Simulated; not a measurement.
# RuNaO2Lu2H4, r2SCAN: a self-consistent calculation at fixed positions

Program: an electronic-structure code (development build), plane waves with its own PAW datasets. The cell is a stack of two films. It was generated, and needn't be a real material.

## Input

Lengths are in Å, energies in eV and positions fractional. Keys for the starting density, mixing and convergence are left out.

```yaml
crystal:
  lattice:
    - [3.202506, 0.069137, -0.064931]
    - [1.661127, 2.845129, -0.106899]
    - [-0.241226, -0.319309, 11.682392]
  atoms:
    - { symbol: Ru, position: [0.954982, 0.778782, 0.137415], spin: 2.0 }
    - { symbol: Na, position: [0.305144, 0.106377, 0.3226] }
    - { symbol: O, position: [0.627589, 0.446161, 0.212303] }
    - { symbol: O, position: [0.308316, 0.100041, 0.056782] }
    - { symbol: Lu, position: [0.102466, 0.131388, 0.536532] }
    - { symbol: Lu, position: [0.438172, 0.45717, 0.81438] }
    - { symbol: H, position: [0.429898, 0.465358, 0.607938] }
    - { symbol: H, position: [0.775248, 0.793901, 0.885744] }
    - { symbol: H, position: [0.768616, 0.786701, 0.470287] }
    - { symbol: H, position: [0.113314, 0.124303, 0.743364] }
kpoints:
  mp_grid: { grid: [7, 6, 2], shift: [0.5, 0.5, 0.5] }
magnetization:
  spin_polarized: true
scf:
  occupations: { method: fermi_dirac, width: 0.0972 }
hamiltonian:
  pseudopotentials: { kind: paw }
  xc: r2scan
basis:
  ecutwfc: 500
```

## Result

- Free energy: -38068.2320 eV per cell, -3806.8232 eV per atom (its zero depends on the PAW datasets)
- Energy extrapolated to zero smearing: -38068.1702 eV per cell
- Valence electrons: 91
- k-points at the start of the run: 42
- Spin: collinear
- Total spin moment of the cell: about 0.8 μB

Electrons near each atom are the smooth valence density's integral over a sphere (radii in Å: Ru 1.40, Na 1.40, O 0.95, Lu 1.40, H 0.66). The spheres may overlap, only waves up to 11 Å⁻¹ are summed, and the values aren't ionic charges. The spin moments are the program's own, from other spheres that don't overlap.

| Atom | Electrons | Spin moment, μB |
|---|---|---|
| Ru 1 | 15.46 | 0.56 |
| Na 2 | 8.67 | -0.01 |
| O 3 | 5.78 | 0.09 |
| O 4 | 5.66 | 0.10 |
| Lu 5 | 23.22 | -0.02 |
| Lu 6 | 23.08 | -0.01 |
| H 7 | 0.74 | 0.00 |
| H 8 | 0.75 | 0.00 |
| H 9 | 0.76 | -0.01 |
| H 10 | 0.75 | 0.00 |

Long-wave Fourier components of the smooth valence density, as its integral over the cell times exp(-iG·r), in electrons:

| h k l | d, Å | Re | Im |
|---|---|---|---|
| 0 0 1 | 11.663 | -2.01 | 2.50 |
| 0 0 2 | 5.832 | -2.96 | -6.99 |
| 0 0 3 | 3.888 | -37.7 | 0.68 |
| 0 0 4 | 2.916 | 2.37 | -34.3 |
| 1 1 0 | 2.829 | 7.79 | -4.65 |
| 0 1 0 | 2.806 | 1.55 | -14.7 |
| 1 1 -1 | 2.789 | 6.71 | 8.66 |
| 0 1 -1 | 2.761 | -23.1 | 29.5 |
| 1 0 0 | 2.731 | -0.12 | -19.5 |
| 1 1 1 | 2.712 | -1.63 | 38.9 |
| 0 1 1 | 2.696 | -7.47 | -0.10 |
| 1 0 -1 | 2.663 | -19.4 | 19.7 |
| 1 0 1 | 2.654 | -7.34 | -3.16 |
| 1 1 -2 | 2.609 | -4.81 | -23.1 |

This state isn't known to be the ground state.
